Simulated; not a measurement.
# Ir4Ag2Au2Ca4Te4, PBE: a self-consistent calculation at fixed positions

Program: an electronic-structure code (development build), plane waves with its own PAW datasets. The cell is a stack of two films. It was generated, and needn't be a real material.

## Input

Lengths are in Å, energies in eV and positions fractional. Keys for the starting density, mixing and convergence are left out.

```yaml
crystal:
  lattice:
    - [4.421201, -0.046272, -0.017544]
    - [2.170528, 3.771222, -0.090679]
    - [-0.087258, -0.470387, 22.384742]
  atoms:
    - { symbol: Ir, position: [0.955005, 0.111054, 0.143336] }
    - { symbol: Ir, position: [0.250346, 0.467287, 0.30432] }
    - { symbol: Ir, position: [0.262212, 0.51077, 0.059474] }
    - { symbol: Ir, position: [0.596615, 0.816421, 0.226115] }
    - { symbol: Ag, position: [0.600338, 0.805133, 0.101848] }
    - { symbol: Ag, position: [0.96648, 0.144543, 0.256636] }
    - { symbol: Au, position: [0.918024, 0.15683, 0.017917] }
    - { symbol: Au, position: [0.284679, 0.495685, 0.183251] }
    - { symbol: Ca, position: [0.691299, 0.818575, 0.451834] }
    - { symbol: Ca, position: [0.972259, 0.25571, 0.62043] }
    - { symbol: Ca, position: [0.340301, 0.504666, 0.79496] }
    - { symbol: Ca, position: [0.632827, 0.901312, 0.96121] }
    - { symbol: Te, position: [0.993656, 0.177213, 0.371107] }
    - { symbol: Te, position: [0.287742, 0.564059, 0.535921] }
    - { symbol: Te, position: [0.614502, 0.887749, 0.708553] }
    - { symbol: Te, position: [0.031697, 0.199963, 0.871966] }
kpoints:
  mp_grid: { grid: [5, 5, 1], shift: [0.5, 0.5, 0.5] }
magnetization:
  spin_polarized: false
scf:
  occupations: { method: fermi_dirac }
  lower_state_search: "off"
hamiltonian:
  pseudopotentials: { kind: paw }
  xc: pbe
basis:
  ecutwfc: 420
```

## Result

- Free energy: -124411.7089 eV per cell, -7775.7318 eV per atom (its zero depends on the PAW datasets)
- Energy extrapolated to zero smearing: -124411.5074 eV per cell
- Valence electrons: 248
- k-points at the start of the run: 13
- Spin: not polarised

Electrons near each atom are the smooth valence density's integral over a sphere (radii in Å: Ir 1.40, Ag 1.40, Au 1.40, Ca 1.40, Te 1.40). The spheres may overlap, only waves up to 11 Å⁻¹ are summed, and the values aren't ionic charges.

| Atom | Electrons |
|---|---|
| Ir 1 | 15.99 |
| Ir 2 | 15.84 |
| Ir 3 | 15.93 |
| Ir 4 | 15.92 |
| Ag 5 | 18.39 |
| Ag 6 | 18.65 |
| Au 7 | 18.06 |
| Au 8 | 18.17 |
| Ca 9 | 8.44 |
| Ca 10 | 8.39 |
| Ca 11 | 8.46 |
| Ca 12 | 8.69 |
| Te 13 | 14.25 |
| Te 14 | 14.25 |
| Te 15 | 14.23 |
| Te 16 | 14.25 |

Long-wave Fourier components of the smooth valence density, as its integral over the cell times exp(-iG·r), in electrons:

| h k l | d, Å | Re | Im |
|---|---|---|---|
| 0 0 1 | 22.369 | 40.0 | -66.7 |
| 0 0 2 | 11.184 | -19.6 | -33.6 |
| 0 0 3 | 7.456 | -5.44 | 0.81 |
| 0 0 4 | 5.592 | 9.81 | -12.1 |
| 0 0 5 | 4.474 | -6.14 | -11.4 |
| 1 0 0 | 3.855 | 19.6 | -7.69 |
| 1 0 1 | 3.808 | -4.75 | -5.52 |
| 0 1 0 | 3.791 | 5.93 | -13.6 |
| 1 0 -1 | 3.790 | 9.82 | 20.3 |
| 1 1 0 | 3.784 | 7.62 | -8.55 |
| 0 1 -1 | 3.764 | 17.1 | -7.84 |
| 1 1 -1 | 3.749 | 4.05 | 5.97 |
| 0 0 6 | 3.728 | -0.67 | -21.1 |
| 1 1 1 | 3.713 | 5.62 | -18.1 |

This state isn't known to be the ground state.
